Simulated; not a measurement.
# Pd4Lu4Pb2, a composed functional: a self-consistent calculation at fixed positions

Program: an electronic-structure code (development build), plane waves with its own PAW datasets. The cell is strained, with displaced atoms. It was generated, and needn't be a real material.

## Input

Lengths are in Å, energies in eV and positions fractional. Keys for the starting density, mixing and convergence are left out.

```yaml
crystal:
  lattice:
    - [7.625267, -0.101, 0.149536]
    - [-0.101, 7.596245, -0.075425]
    - [0.069197, -0.034903, 3.573925]
  atoms:
    - { symbol: Pd, position: [0.370786, 0.873334, 0.004412] }
    - { symbol: Pd, position: [0.137569, 0.370528, 0.016333] }
    - { symbol: Pd, position: [0.630974, 0.124837, 0.966281] }
    - { symbol: Pd, position: [0.876574, 0.624892, 0.998873] }
    - { symbol: Lu, position: [0.165022, 0.682735, 0.484744] }
    - { symbol: Lu, position: [0.334095, 0.168693, 0.513556] }
    - { symbol: Lu, position: [0.832928, 0.343609, 0.512824] }
    - { symbol: Lu, position: [0.674499, 0.831322, 0.50828] }
    - { symbol: Pb, position: [0.996761, 0.995739, 0.982839] }
    - { symbol: Pb, position: [0.491962, 0.483475, 0.984479] }
kpoints:
  mp_grid: { grid: [1, 1, 3], shift: [0, 0, 0] }
magnetization:
  spin_polarized: false
scf:
  occupations: { method: fermi_dirac }
hamiltonian:
  pseudopotentials: { kind: paw }
  xc: { exchange: pbe, correlation: pbe, exx: { coeff: 0.076 } }
basis:
  ecutwfc: 420
```

## Result

The hybrid ran on the mesh above. Its free energy and density were then corrected to a 3×3×5 mesh, by adding the change that a PBE run showed between the two meshes.

- Free energy: -110641.6124 eV per cell, -11064.1612 eV per atom (its zero depends on the PAW datasets)
- Valence electrons: 200
- k-points at the start of the run: 2
- Spin: not polarised

Electrons near each atom are the smooth valence density's integral over a sphere (radii in Å: Pd 1.40, Lu 1.40, Pb 1.40). The spheres may overlap, only waves up to 11 Å⁻¹ are summed, and the values aren't ionic charges.

| Atom | Electrons |
|---|---|
| Pd 1 | 17.48 |
| Pd 2 | 17.46 |
| Pd 3 | 17.49 |
| Pd 4 | 17.50 |
| Lu 5 | 22.94 |
| Lu 6 | 22.94 |
| Lu 7 | 22.93 |
| Lu 8 | 22.90 |
| Pb 9 | 12.17 |
| Pb 10 | 12.16 |

Long-wave Fourier components of the smooth valence density, as its integral over the cell times exp(-iG·r), in electrons:

| h k l | d, Å | Re | Im |
|---|---|---|---|
| 1 0 0 | 7.619 | 1.00 | -0.52 |
| 0 1 0 | 7.593 | 0.57 | 0.69 |
| 1 -1 0 | 5.449 | -27.6 | -4.93 |
| 1 1 0 | 5.310 | -28.9 | 2.67 |
| 2 0 0 | 3.809 | -25.0 | 2.37 |
| 0 2 0 | 3.797 | -23.0 | 5.77 |
| 0 0 1 | 3.571 | -4.95 | 5.27 |
| 2 -1 0 | 3.441 | -19.4 | -2.03 |
| 1 -2 0 | 3.434 | 16.0 | 4.75 |
| 2 1 0 | 3.370 | 17.8 | -3.25 |
| 1 2 0 | 3.363 | -17.2 | 4.62 |
| 1 0 1 | 3.283 | -6.19 | -5.30 |
| 0 1 -1 | 3.256 | -4.68 | -5.60 |
| 0 1 1 | 3.208 | 4.21 | 1.63 |

This state isn't known to be the ground state.
